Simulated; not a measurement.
# NBiCa3, r2SCAN with spin-orbit coupling: a self-consistent calculation at fixed positions

Program: an electronic-structure code (development build), plane waves with its own PAW datasets. The cell is strained, with displaced atoms. It was generated, and needn't be a real material.

## Input

Lengths are in Å, energies in eV and positions fractional. Keys for the starting density, mixing and convergence are left out.

```yaml
crystal:
  lattice:
    - [5.017833, 0.001237, 0.003587]
    - [0.001237, 5.028971, 0.004409]
    - [0.003587, 0.004409, 5.038328]
  atoms:
    - { symbol: "N", position: [0.50705, 0.493136, 0.506504] }
    - { symbol: Bi, position: [0.012343, 0.012132, 0.997366] }
    - { symbol: Ca, position: [0.021363, 0.530577, 0.503207] }
    - { symbol: Ca, position: [0.501892, 0.967677, 0.507621] }
    - { symbol: Ca, position: [0.486526, 0.487493, 0.009081] }
kpoints:
  mp_grid: { grid: [4, 4, 4], shift: [0.5, 0.0, 0.0] }
magnetization:
  noncollinear: true
  spin_orbit: true
scf:
  occupations: { method: fermi_dirac }
hamiltonian:
  pseudopotentials: { kind: paw_fr }
  xc: r2scan
basis:
  ecutwfc: 500
```

## Result

- Free energy: -18231.0905 eV per cell, -3646.2181 eV per atom (its zero depends on the PAW datasets)
- Energy extrapolated to zero smearing: -18231.0900 eV per cell
- Valence electrons: 50
- k-points at the start of the run: 32
- Spin: spinor wavefunctions, with every site's spin moment under 0.01 μB

Electrons near each atom are the smooth valence density's integral over a sphere (radii in Å: N 1.02, Bi 1.40, Ca 1.40). The spheres may overlap, only waves up to 11 Å⁻¹ are summed, and the values aren't ionic charges.

| Atom | Electrons |
|---|---|
| N 1 | 4.72 |
| Bi 2 | 13.02 |
| Ca 3 | 8.44 |
| Ca 4 | 8.46 |
| Ca 5 | 8.43 |

Long-wave Fourier components of the smooth valence density, as the integral over the cell of the density times exp(-iG·r), in electrons:

| h k l | d, Å | Re | Im |
|---|---|---|---|
| 0 0 1 | 5.038 | -0.57 | 0.48 |
| 0 1 0 | 5.029 | -0.59 | 1.32 |
| 1 0 0 | 5.018 | -0.66 | -2.31 |
| 0 1 1 | 3.562 | 7.13 | -3.01 |
| 1 0 1 | 3.558 | 7.24 | -0.51 |
| 0 1 -1 | 3.556 | 7.31 | -4.06 |
| 1 1 0 | 3.553 | 7.44 | 0.41 |
| 1 0 -1 | 3.553 | 7.25 | -0.85 |
| 1 -1 0 | 3.551 | 7.32 | 0.65 |
| 1 1 1 | 2.907 | 20.1 | -1.39 |
| 1 -1 -1 | 2.903 | 20.4 | -0.12 |
| 1 -1 1 | 2.902 | 20.4 | -0.94 |
| 1 1 -1 | 2.901 | 19.9 | -0.58 |
| 0 0 2 | 2.519 | 23.5 | -1.22 |

This state isn't known to be the ground state.
